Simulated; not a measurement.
# Nb2Mn3Ge3, PBE: a self-consistent calculation at fixed positions

Program: an electronic-structure code (development build), plane waves with its own PAW datasets. The cell is a crystal's, with a point defect. It was generated, and needn't be a real material.

## Input

Lengths are in Å, energies in eV and positions fractional. Keys for the starting density, mixing and convergence are left out.

```yaml
crystal:
  lattice:
    - [6.557813, 0.13638, -0.039645]
    - [-3.160798, 5.619119, 0.025301]
    - [-0.022011, 0.003512, 3.595647]
  atoms:
    - { symbol: Nb, position: [0.591005, 0.006402, 0.478805] }
    - { symbol: Nb, position: [0.38135, 0.412388, 0.46521] }
    - { symbol: Mn, position: [0.25447, 0.044195, 0.006575] }
    - { symbol: Mn, position: [0.723464, 0.756745, 0.997705] }
    - { symbol: Mn, position: [0.002597, 0.243644, 0.056556] }
    - { symbol: Ge, position: [0.389835, 0.691442, 0.02078] }
    - { symbol: Ge, position: [0.686483, 0.342765, 0.024808] }
    - { symbol: Ge, position: [0.072316, 0.019874, 0.491181] }
kpoints:
  mp_grid: { grid: [3, 3, 5], shift: [0.0, 0.0, 0.0] }
magnetization:
  spin_polarized: false
scf:
  occupations: { method: fermi_dirac }
  lower_state_search: "off"
hamiltonian:
  pseudopotentials: { kind: paw }
  xc: pbe
basis:
  ecutwfc: 420
```

## Result

- Free energy: -33681.8833 eV per cell, -4210.2354 eV per atom (its zero depends on the PAW datasets)
- Energy extrapolated to zero smearing: -33681.7071 eV per cell
- Valence electrons: 113
- k-points at the start of the run: 23
- Spin: not polarised

Electrons near each atom are the smooth valence density's integral over a sphere (radii in Å: Nb 1.40, Mn 1.40, Ge 1.40). The spheres may overlap, only waves up to 11 Å⁻¹ are summed, and the values aren't ionic charges.

| Atom | Electrons |
|---|---|
| Nb 1 | 11.40 |
| Nb 2 | 11.57 |
| Mn 3 | 15.22 |
| Mn 4 | 14.89 |
| Mn 5 | 14.69 |
| Ge 6 | 13.86 |
| Ge 7 | 13.21 |
| Ge 8 | 13.91 |

Long-wave Fourier components of the smooth valence density, as its integral over the cell times exp(-iG·r), in electrons:

| h k l | d, Å | Re | Im |
|---|---|---|---|
| 1 0 0 | 5.782 | -9.23 | -3.84 |
| 0 1 0 | 5.684 | 16.5 | -9.96 |
| 1 -1 0 | 5.578 | 19.3 | 7.97 |
| 0 0 1 | 3.595 | 28.3 | -10.9 |
| 1 1 0 | 3.341 | 9.29 | -24.0 |
| 2 -1 0 | 3.277 | 10.7 | -8.51 |
| 1 -2 0 | 3.223 | 14.2 | -15.3 |
| 1 0 -1 | 3.067 | -0.76 | 8.29 |
| 0 1 1 | 3.042 | -13.4 | 4.27 |
| 1 0 1 | 3.040 | -2.49 | 6.93 |
| 1 -1 -1 | 3.038 | -8.62 | 1.62 |
| 0 1 -1 | 3.035 | -3.53 | 3.20 |
| 1 -1 1 | 3.006 | -1.02 | 1.34 |
| 2 0 0 | 2.891 | -5.46 | -7.63 |

This state isn't known to be the ground state.
